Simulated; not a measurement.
# Si2YbPd2, r2SCAN: a self-consistent calculation at fixed positions

Program: an electronic-structure code (development build), plane waves with its own PAW datasets. The cell is a known structure type with other elements put in, then strained and with its atoms displaced. It was generated, and needn't be a real material.

## Input

Lengths are in Å, energies in eV and positions fractional. Keys for the starting density, mixing and convergence are left out.

```yaml
crystal:
  lattice:
    - [-0.024197, 4.161895, 0.030638]
    - [4.174468, -0.024197, -0.024358]
    - [2.103212, 2.033534, -4.758354]
  atoms:
    - { symbol: Si, position: [0.364055, 0.377871, 0.265892] }
    - { symbol: Si, position: [0.600102, 0.63873, 0.754156] }
    - { symbol: Yb, position: [0.982972, 0.990904, 0.011683] }
    - { symbol: Pd, position: [0.743219, 0.248297, 0.507393] }
    - { symbol: Pd, position: [0.248536, 0.763648, 0.494081] }
kpoints:
  mp_grid: { grid: [5, 5, 4], shift: [0.0, 0.0, 0.0] }
magnetization:
  spin_polarized: false
scf:
  occupations: { method: fermi_dirac }
  lower_state_search: standard
hamiltonian:
  pseudopotentials: { kind: paw }
  xc: r2scan
basis:
  ecutwfc: 500
```

## Result

- Free energy: -29059.6943 eV per cell, -5811.9389 eV per atom (its zero depends on the PAW datasets)
- Energy extrapolated to zero smearing: -29059.6153 eV per cell
- Valence electrons: 68
- k-points at the start of the run: 51
- Spin: not polarised

Electrons near each atom are the smooth valence density's integral over a sphere (radii in Å: Si 1.40, Yb 1.40, Pd 1.40). The spheres may overlap, only waves up to 11 Å⁻¹ are summed, and the values aren't ionic charges.

| Atom | Electrons |
|---|---|
| Si 1 | 3.89 |
| Si 2 | 3.78 |
| Yb 3 | 22.02 |
| Pd 4 | 17.72 |
| Pd 5 | 17.73 |

Long-wave Fourier components of the smooth valence density, as its integral over the cell times exp(-iG·r), in electrons:

| h k l | d, Å | Re | Im |
|---|---|---|---|
| 0 0 1 | 4.761 | -10.0 | -1.34 |
| 0 1 1 | 3.839 | 15.8 | 0.02 |
| 1 0 0 | 3.834 | 15.3 | 1.67 |
| 0 1 0 | 3.807 | 17.3 | 1.15 |
| 1 0 1 | 3.793 | 15.5 | 0.49 |
| 1 -1 0 | 2.964 | -4.76 | -0.30 |
| 1 1 1 | 2.930 | -4.80 | 1.84 |
| 1 0 -1 | 2.542 | 16.4 | 2.81 |
| 0 1 2 | 2.541 | 14.8 | -1.43 |
| 1 -1 -1 | 2.538 | 34.6 | 3.17 |
| 0 1 -1 | 2.513 | 13.5 | 1.96 |
| 1 0 2 | 2.506 | 16.7 | -0.56 |
| 1 1 0 | 2.498 | 34.0 | 2.14 |
| 1 -1 1 | 2.495 | 33.9 | 0.78 |

This state isn't known to be the ground state.
